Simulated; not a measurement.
# Yb4Mg4Pd4, PBE: a self-consistent calculation at fixed positions

Program: an electronic-structure code (development build), plane waves with its own PAW datasets. The cell matches entry 1536953 of the Crystallography Open Database, at 1.034 times its volume per atom.

## Input

Lengths are in Å, energies in eV and positions fractional. Keys for the starting density, mixing and convergence are left out.

```yaml
crystal:
  lattice:
    - [7.37569, 0.0, 0.0]
    - [0.0, 4.29052, 0.0]
    - [0.0, 0.0, 8.600252]
  atoms:
    - { symbol: Yb, position: [0.03129, 0.25, 0.67482] }
    - { symbol: Yb, position: [0.46871, 0.75, 0.17482] }
    - { symbol: Yb, position: [0.53129, 0.25, 0.82518] }
    - { symbol: Yb, position: [0.96871, 0.75, 0.32518] }
    - { symbol: Mg, position: [0.1393, 0.25, 0.0612] }
    - { symbol: Mg, position: [0.3607, 0.75, 0.5612] }
    - { symbol: Mg, position: [0.6393, 0.25, 0.4388] }
    - { symbol: Mg, position: [0.8607, 0.75, 0.9388] }
    - { symbol: Pd, position: [0.26713, 0.25, 0.37288] }
    - { symbol: Pd, position: [0.23287, 0.75, 0.87288] }
    - { symbol: Pd, position: [0.76713, 0.25, 0.12712] }
    - { symbol: Pd, position: [0.73287, 0.75, 0.62712] }
kpoints:
  mp_grid: { grid: [3, 4, 2], shift: [0.5, 0.0, 0.0] }
magnetization:
  spin_polarized: false
scf:
  occupations: { method: fermi_dirac }
  lower_state_search: "off"
hamiltonian:
  pseudopotentials: { kind: paw }
  xc: pbe
basis:
  ecutwfc: 420
```

## Result

- Free energy: -90774.6421 eV per cell, -7564.5535 eV per atom (its zero depends on the PAW datasets)
- Energy extrapolated to zero smearing: -90774.3895 eV per cell
- Valence electrons: 208
- k-points at the start of the run: 12
- Spin: not polarised

Electrons near each atom are the smooth valence density's integral over a sphere (radii in Å: Yb 1.40, Mg 1.40, Pd 1.40). The spheres may overlap, only waves up to 11 Å⁻¹ are summed, and the values aren't ionic charges.

| Atom | Electrons |
|---|---|
| Yb 1 | 21.99 |
| Yb 2 | 21.99 |
| Yb 3 | 21.99 |
| Yb 4 | 21.99 |
| Mg 5 | 9.02 |
| Mg 6 | 9.02 |
| Mg 7 | 9.02 |
| Mg 8 | 9.02 |
| Pd 9 | 17.29 |
| Pd 10 | 17.29 |
| Pd 11 | 17.29 |
| Pd 12 | 17.29 |

Long-wave Fourier components of the smooth valence density, as its integral over the cell times exp(-iG·r), in electrons:

| h k l | d, Å | Re | Im |
|---|---|---|---|
| 1 0 1 | 5.599 | -11.9 | 0.00 |
| 1 0 -1 | 5.599 | -11.9 | 0.00 |
| 0 0 2 | 4.300 | -23.6 | 0.00 |
| 0 1 1 | 3.839 | 15.0 | 0.00 |
| 0 1 -1 | 3.839 | -15.0 | 0.00 |
| 1 0 2 | 3.715 | 25.4 | 0.00 |
| 1 0 -2 | 3.715 | -25.4 | 0.00 |
| 2 0 0 | 3.688 | 9.36 | 0.00 |
| 1 1 1 | 3.405 | 20.4 | 0.00 |
| 1 1 -1 | 3.405 | 20.4 | 0.00 |
| 1 -1 1 | 3.405 | -20.4 | 0.00 |
| 1 -1 -1 | 3.405 | -20.4 | 0.00 |
| 2 0 1 | 3.389 | 20.7 | 0.00 |
| 2 0 -1 | 3.389 | -20.7 | 0.00 |

This state isn't known to be the ground state.
